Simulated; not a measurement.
# Hg2La2Cs2Se6, PBE: a self-consistent calculation at fixed positions

Program: an electronic-structure code (development build), plane waves with its own PAW datasets. The cell matches entry 4313796 of the Crystallography Open Database, at 1.004 times its volume per atom.

## Input

Lengths are in Å, energies in eV and positions fractional. Keys for the starting density, mixing and convergence are left out.

```yaml
crystal:
  lattice:
    - [4.406401, 0.0, 0.0]
    - [2.2032, -7.875032, 0.0]
    - [0.0, 0.0, -11.421273]
  atoms:
    - { symbol: Hg, position: [0.45581, 0.08838, 0.75] }
    - { symbol: Hg, position: [0.54419, 0.91162, 0.25] }
    - { symbol: La, position: [0.0, 0.0, 0.0] }
    - { symbol: La, position: [0.0, 0.0, 0.5] }
    - { symbol: Cs, position: [0.74254, 0.51492, 0.75] }
    - { symbol: Cs, position: [0.25746, 0.48508, 0.25] }
    - { symbol: Se, position: [0.37349, 0.25302, 0.9474] }
    - { symbol: Se, position: [0.62651, 0.74698, 0.4474] }
    - { symbol: Se, position: [0.62651, 0.74698, 0.0526] }
    - { symbol: Se, position: [0.37349, 0.25302, 0.5526] }
    - { symbol: Se, position: [0.06187, 0.87626, 0.75] }
    - { symbol: Se, position: [0.93813, 0.12374, 0.25] }
kpoints:
  mp_grid: { grid: [4, 3, 2], shift: [0.5, 0.5, 0.0] }
magnetization:
  spin_polarized: false
scf:
  occupations: { method: fermi_dirac }
  lower_state_search: "off"
hamiltonian:
  pseudopotentials: { kind: paw }
  xc: pbe
basis:
  ecutwfc: 420
```

## Result

- Free energy: -84298.7156 eV per cell, -7024.8930 eV per atom (its zero depends on the PAW datasets)
- Energy extrapolated to zero smearing: -84298.7156 eV per cell
- Valence electrons: 176
- k-points at the start of the run: 12
- Spin: not polarised

Electrons near each atom are the smooth valence density's integral over a sphere (radii in Å: Hg 1.40, La 1.40, Cs 1.40, Se 1.40). The spheres may overlap, only waves up to 11 Å⁻¹ are summed, and the values aren't ionic charges.

| Atom | Electrons |
|---|---|
| Hg 1 | 18.63 |
| Hg 2 | 18.63 |
| La 3 | 8.18 |
| La 4 | 8.18 |
| Cs 5 | 6.70 |
| Cs 6 | 6.70 |
| Se 7 | 15.06 |
| Se 8 | 15.06 |
| Se 9 | 15.06 |
| Se 10 | 15.06 |
| Se 11 | 15.07 |
| Se 12 | 15.07 |

Long-wave Fourier components of the smooth valence density, as its integral over the cell times exp(-iG·r), in electrons:

| h k l | d, Å | Re | Im |
|---|---|---|---|
| 0 1 0 | 7.875 | 55.3 | 0.00 |
| 0 1 1 | 6.483 | 16.0 | 0.00 |
| 0 1 -1 | 6.483 | -16.0 | 0.00 |
| 0 0 2 | 5.711 | -14.7 | 0.00 |
| 0 1 2 | 4.623 | -23.0 | 0.00 |
| 0 1 -2 | 4.623 | -23.0 | 0.00 |
| 1 0 0 | 4.244 | -30.3 | 0.00 |
| 1 1 0 | 4.244 | -30.3 | 0.00 |
| 1 0 1 | 3.978 | 20.4 | 0.00 |
| 1 0 -1 | 3.978 | -20.4 | 0.00 |
| 1 1 1 | 3.978 | -20.4 | 0.00 |
| 1 1 -1 | 3.978 | 20.4 | 0.00 |
| 0 2 0 | 3.938 | -16.4 | 0.00 |
| 0 2 1 | 3.723 | 2.17 | 0.00 |

This state isn't known to be the ground state.
